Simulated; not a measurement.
# Ce2Fe6, a composed functional +U: a self-consistent calculation at fixed positions

Program: an electronic-structure code (development build), plane waves with its own PAW datasets. The cell is a known structure type with other elements put in, then strained and with its atoms displaced. It was generated, and needn't be a real material.

## Input

Lengths are in Å, energies in eV and positions fractional. Keys for the starting density, mixing and convergence are left out.

```yaml
crystal:
  lattice:
    - [2.73205, 4.701648, 0.020316]
    - [-2.740057, 4.706271, 0.011631]
    - [0.006658, 0.014141, 4.208748]
  symmetry: { detect: false, time_reversal: true }
  atoms:
    - { symbol: Ce, position: [0.354567, 0.314481, 0.237066] }
    - { symbol: Ce, position: [0.662485, 0.665567, 0.75897] }
    - { symbol: Fe, position: [0.868589, 0.809067, 0.238153] }
    - { symbol: Fe, position: [0.163228, 0.691349, 0.768887] }
    - { symbol: Fe, position: [0.318389, 0.841114, 0.231225] }
    - { symbol: Fe, position: [0.17011, 0.166454, 0.740942] }
    - { symbol: Fe, position: [0.838322, 0.331354, 0.258417] }
    - { symbol: Fe, position: [0.662266, 0.184077, 0.738651] }
kpoints:
  mp_grid: { grid: [4, 4, 4], shift: [0.0, 0.0, 0.0] }
magnetization:
  spin_polarized: false
scf:
  occupations: { method: tetrahedron }
hamiltonian:
  pseudopotentials: { kind: paw }
  xc: { exchange: r2scan, correlation: pbe }
  hubbard:
    projectors: all-electron-ortho-atomic
    sites:
      - { species: Ce, l: f, u_eff: 4.29 }
      - { species: Fe, l: d, u_eff: 4.17 }
basis:
  ecutwfc: 500
```

## Result

- Free energy: -40055.4369 eV per cell, -5006.9296 eV per atom (its zero depends on the PAW datasets)
- Valence electrons: 120
- k-points at the start of the run: 36
- Spin: not polarised

Electrons near each atom are the smooth valence density's integral over a sphere (radii in Å: Ce 1.40, Fe 1.40). The spheres may overlap, only waves up to 11 Å⁻¹ are summed, and the values aren't ionic charges.

| Atom | Electrons |
|---|---|
| Ce 1 | 9.89 |
| Ce 2 | 9.88 |
| Fe 3 | 16.02 |
| Fe 4 | 16.05 |
| Fe 5 | 16.09 |
| Fe 6 | 16.06 |
| Fe 7 | 16.04 |
| Fe 8 | 16.10 |

Eigenvalues of the Hubbard occupation matrices (for one spin):

- Ce 1 4f: 0.03 0.04 0.05 0.05 0.07 0.07 0.08
- Ce 2 4f: 0.03 0.04 0.04 0.05 0.06 0.07 0.08
- Fe 3 3d: 0.25 0.56 0.81 0.92 0.93
- Fe 4 3d: 0.23 0.56 0.81 0.91 0.94
- Fe 5 3d: 0.23 0.60 0.80 0.91 0.93
- Fe 6 3d: 0.25 0.65 0.73 0.92 0.92
- Fe 7 3d: 0.29 0.50 0.82 0.92 0.93
- Fe 8 3d: 0.32 0.55 0.80 0.91 0.91

Long-wave Fourier components of the smooth valence density, as its integral over the cell times exp(-iG·r), in electrons:

| h k l | d, Å | Re | Im |
|---|---|---|---|
| 0 1 0 | 4.734 | 6.11 | 0.27 |
| 1 0 0 | 4.727 | 8.52 | -2.35 |
| 1 1 0 | 4.704 | 9.67 | -0.91 |
| 0 0 1 | 4.209 | 2.73 | 0.03 |
| 1 0 1 | 3.153 | 10.5 | -5.92 |
| 1 1 1 | 3.147 | -9.49 | 2.27 |
| 0 1 1 | 3.146 | 11.8 | 6.15 |
| 0 1 -1 | 3.144 | -12.1 | 4.03 |
| 1 0 -1 | 3.134 | -10.2 | 0.76 |
| 1 1 -1 | 3.126 | 10.4 | 0.27 |
| 1 -1 0 | 2.736 | -14.9 | -9.58 |
| 1 2 0 | 2.723 | -14.1 | 0.93 |
| 2 1 0 | 2.719 | -14.0 | 0.55 |
| 0 2 0 | 2.367 | -38.2 | 1.18 |

This state isn't known to be the ground state.
